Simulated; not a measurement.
# Ca3Tl9, RPBE: a self-consistent calculation at fixed positions

Program: an electronic-structure code (development build), plane waves with its own PAW datasets. The cell is a slab in vacuum. It was generated, and needn't be a real material.

## Input

Lengths are in Å, energies in eV and positions fractional. Keys for the starting density, mixing and convergence are left out.

```yaml
crystal:
  lattice:
    - [4.721344, 0.0, 0.0]
    - [0.176007, 4.827552, 0.0]
    - [0.0, 0.0, 25.487865]
  atoms:
    - { symbol: Ca, position: [0.003486, 0.013649, 0.050073] }
    - { symbol: Ca, position: [0.004978, 0.070809, 0.240386] }
    - { symbol: Ca, position: [0.977605, 0.12924, 0.433353] }
    - { symbol: Tl, position: [0.988491, 0.541235, 0.145515] }
    - { symbol: Tl, position: [0.97432, 0.604882, 0.333557] }
    - { symbol: Tl, position: [0.984573, 0.664836, 0.526411] }
    - { symbol: Tl, position: [0.500854, 0.038395, 0.141951] }
    - { symbol: Tl, position: [0.498076, 0.103006, 0.335406] }
    - { symbol: Tl, position: [0.501048, 0.143566, 0.526834] }
    - { symbol: Tl, position: [0.492257, 0.526497, 0.046839] }
    - { symbol: Tl, position: [0.501841, 0.56644, 0.241156] }
    - { symbol: Tl, position: [0.493769, 0.620712, 0.434552] }
kpoints:
  mp_grid: { grid: [4, 4, 1], shift: [0.5, 0.0, 0.0] }
magnetization:
  spin_polarized: false
scf:
  occupations: { method: cold, width: 0.0886 }
  lower_state_search: "off"
hamiltonian:
  pseudopotentials: { kind: paw }
  xc: rpbe
basis:
  ecutwfc: 420
```

## Result

- Free energy: -108596.5457 eV per cell, -9049.7121 eV per atom (its zero depends on the PAW datasets)
- Energy extrapolated to zero smearing: -108596.5473 eV per cell
- Valence electrons: 147
- k-points at the start of the run: 8
- Spin: not polarised

Electrons near each atom are the smooth valence density's integral over a sphere (radii in Å: Ca 1.40, Tl 1.40). The spheres may overlap, only waves up to 11 Å⁻¹ are summed, and the values aren't ionic charges.

| Atom | Electrons |
|---|---|
| Ca 1 | 8.36 |
| Ca 2 | 8.41 |
| Ca 3 | 8.41 |
| Tl 4 | 11.29 |
| Tl 5 | 11.29 |
| Tl 6 | 11.26 |
| Tl 7 | 11.30 |
| Tl 8 | 11.29 |
| Tl 9 | 11.24 |
| Tl 10 | 11.28 |
| Tl 11 | 11.30 |
| Tl 12 | 11.32 |

Long-wave Fourier components of the smooth valence density, as its integral over the cell times exp(-iG·r), in electrons:

| h k l | d, Å | Re | Im |
|---|---|---|---|
| 0 0 1 | 25.488 | -20.3 | -76.8 |
| 0 0 2 | 12.744 | 16.7 | -9.56 |
| 0 0 3 | 8.496 | -16.2 | -14.8 |
| 0 0 4 | 6.372 | 10.0 | -17.0 |
| 0 0 5 | 5.098 | -12.6 | 2.20 |
| 0 1 0 | 4.828 | -5.53 | 4.20 |
| 0 1 1 | 4.743 | 0.19 | 2.83 |
| 0 1 -1 | 4.743 | -3.26 | -4.71 |
| 1 0 0 | 4.718 | -7.47 | 3.12 |
| 1 0 1 | 4.639 | 1.39 | 1.22 |
| 1 0 -1 | 4.639 | -1.89 | -6.15 |
| 0 1 2 | 4.514 | 0.10 | 0.82 |
| 0 1 -2 | 4.514 | 0.16 | 2.09 |
| 1 0 2 | 4.425 | -3.19 | -0.46 |

This state isn't known to be the ground state.
